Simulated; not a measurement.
# Pd12Hf4, PBE: a self-consistent calculation at fixed positions

Program: an electronic-structure code (development build), plane waves with its own PAW datasets. The cell matches entry 1523506 of the Crystallography Open Database, at 1.013 times its volume per atom.

## Input

Lengths are in Å, energies in eV and positions fractional. Keys for the starting density, mixing and convergence are left out.

```yaml
crystal:
  lattice:
    - [5.61864623, 0.0, 0.0]
    - [-2.80932311, 4.86588823, 0.0]
    - [0.0, 0.0, 9.23084828]
  atoms:
    - { symbol: Pd, position: [0.5, 0.0, 0.0], spin: 1.0 }
    - { symbol: Pd, position: [0.5, 0.5, 0.5], spin: 1.0 }
    - { symbol: Pd, position: [0.0, 0.5, 0.0], spin: 1.0 }
    - { symbol: Pd, position: [0.5, 0.0, 0.5], spin: 1.0 }
    - { symbol: Pd, position: [0.5, 0.5, 0.0], spin: 1.0 }
    - { symbol: Pd, position: [0.0, 0.5, 0.5], spin: 1.0 }
    - { symbol: Pd, position: [0.833, 0.666, 0.25], spin: 1.0 }
    - { symbol: Pd, position: [0.167, 0.833, 0.75], spin: 1.0 }
    - { symbol: Pd, position: [0.334, 0.167, 0.25], spin: 1.0 }
    - { symbol: Pd, position: [0.167, 0.334, 0.75], spin: 1.0 }
    - { symbol: Pd, position: [0.833, 0.167, 0.25], spin: 1.0 }
    - { symbol: Pd, position: [0.666, 0.833, 0.75], spin: 1.0 }
    - { symbol: Hf, position: [0.3333, 0.6667, 0.25] }
    - { symbol: Hf, position: [0.6666, 0.3333, 0.75] }
    - { symbol: Hf, position: [0.0, 0.0, 0.0] }
    - { symbol: Hf, position: [0.0, 0.0, 0.5] }
kpoints:
  mp_grid: { grid: [4, 4, 2], shift: [0.0, 0.0, 0.0] }
magnetization:
  spin_polarized: true
scf:
  occupations: { method: fermi_dirac }
hamiltonian:
  pseudopotentials: { kind: paw }
  xc: pbe
basis:
  ecutwfc: 420
```

## Result

- Free energy: -146573.3967 eV per cell, -9160.8373 eV per atom (its zero depends on the PAW datasets)
- Energy extrapolated to zero smearing: -146573.3559 eV per cell
- Valence electrons: 320
- k-points at the start of the run: 14
- Spin: collinear, with every site's spin moment under 0.01 μB

Electrons near each atom are the smooth valence density's integral over a sphere (radii in Å: Pd 1.40, Hf 1.40). The spheres may overlap, only waves up to 11 Å⁻¹ are summed, and the values aren't ionic charges.

| Atom | Electrons |
|---|---|
| Pd 1 | 17.48 |
| Pd 2 | 17.48 |
| Pd 3 | 17.48 |
| Pd 4 | 17.48 |
| Pd 5 | 17.48 |
| Pd 6 | 17.48 |
| Pd 7 | 17.48 |
| Pd 8 | 17.48 |
| Pd 9 | 17.48 |
| Pd 10 | 17.48 |
| Pd 11 | 17.48 |
| Pd 12 | 17.48 |
| Hf 13 | 24.01 |
| Hf 14 | 24.01 |
| Hf 15 | 24.01 |
| Hf 16 | 24.01 |

Long-wave Fourier components of the smooth valence density, as its integral over the cell times exp(-iG·r), in electrons:

| h k l | d, Å | Re | Im |
|---|---|---|---|
| 1 0 0 | 4.866 | 6.52 | -0.01 |
| 1 -1 0 | 4.866 | 6.52 | -0.01 |
| 0 1 0 | 4.866 | 6.53 | 0.00 |
| 1 0 1 | 4.304 | -11.0 | -0.01 |
| 1 0 -1 | 4.304 | 11.0 | 0.01 |
| 1 -1 1 | 4.304 | 11.0 | 0.01 |
| 1 -1 -1 | 4.304 | -11.0 | -0.01 |
| 0 1 1 | 4.304 | 11.0 | 0.00 |
| 0 1 -1 | 4.304 | -11.0 | 0.00 |
| 1 0 2 | 3.349 | 17.8 | 0.01 |
| 1 0 -2 | 3.349 | 17.8 | 0.01 |
| 1 -1 2 | 3.349 | 17.8 | 0.01 |
| 1 -1 -2 | 3.349 | 17.8 | 0.01 |
| 0 1 2 | 3.349 | 17.8 | 0.00 |

This state isn't known to be the ground state.
